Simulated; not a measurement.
# Ga2, PBE: a self-consistent calculation at fixed positions

Program: an electronic-structure code (development build), plane waves with its own PAW datasets. The system is an isolated atom, molecule or cluster in a periodic box.

## Input

Lengths are in Å, energies in eV and positions fractional. Keys for the starting density, mixing and convergence are left out.

```yaml
crystal:
  lattice:
    - [13.095804, 0.0, 0.0]
    - [0.0, 11.993848, 0.0]
    - [0.0, 0.0, 12.540873]
  atoms:
    - { symbol: Ga, position: [0.171993, 0.808245, 0.012124] }
    - { symbol: Ga, position: [0.262277, 0.884717, 0.804873] }
kpoints:
  mp_grid: { grid: [1, 1, 1], shift: [0.0, 0.0, 0.0] }
magnetization:
  spin_polarized: false
scf:
  occupations: { method: fermi_dirac }
  lower_state_search: "off"
hamiltonian:
  pseudopotentials: { kind: paw }
  xc: pbe
basis:
  ecutwfc: 420
```

## Result

- Free energy: -7562.1277 eV per cell, -3781.0638 eV per atom (its zero depends on the PAW datasets)
- Energy extrapolated to zero smearing: -7561.9601 eV per cell
- Valence electrons: 26
- k-points at the start of the run: 1
- Spin: not polarised

Electrons near each atom are the smooth valence density's integral over a sphere (radii in Å: Ga 1.40). The spheres may overlap, only waves up to 11 Å⁻¹ are summed, and the values aren't ionic charges.

| Atom | Electrons |
|---|---|
| Ga 1 | 11.53 |
| Ga 2 | 11.53 |

Long-wave Fourier components of the smooth valence density, as its integral over the cell times exp(-iG·r), in electrons:

| h k l | d, Å | Re | Im |
|---|---|---|---|
| 1 0 0 | 13.096 | 4.98 | -23.8 |
| 0 0 1 | 12.541 | 16.8 | 10.9 |
| 0 1 0 | 11.994 | 13.9 | 20.1 |
| 1 0 1 | 9.058 | 16.2 | -16.3 |
| 1 0 -1 | 9.058 | -5.23 | -13.6 |
| 1 1 0 | 8.845 | 19.6 | -8.27 |
| 1 -1 0 | 8.845 | -16.9 | -17.9 |
| 0 1 1 | 8.668 | 0.70 | 22.5 |
| 0 1 -1 | 8.668 | 14.2 | 5.82 |
| 1 1 1 | 7.228 | 23.4 | 4.15 |
| 1 1 -1 | 7.228 | 5.13 | -7.56 |
| 1 -1 1 | 7.228 | -3.58 | -19.3 |
| 1 -1 -1 | 7.228 | -17.8 | -4.32 |
| 2 0 0 | 6.548 | -18.2 | -7.97 |

This state isn't known to be the ground state.
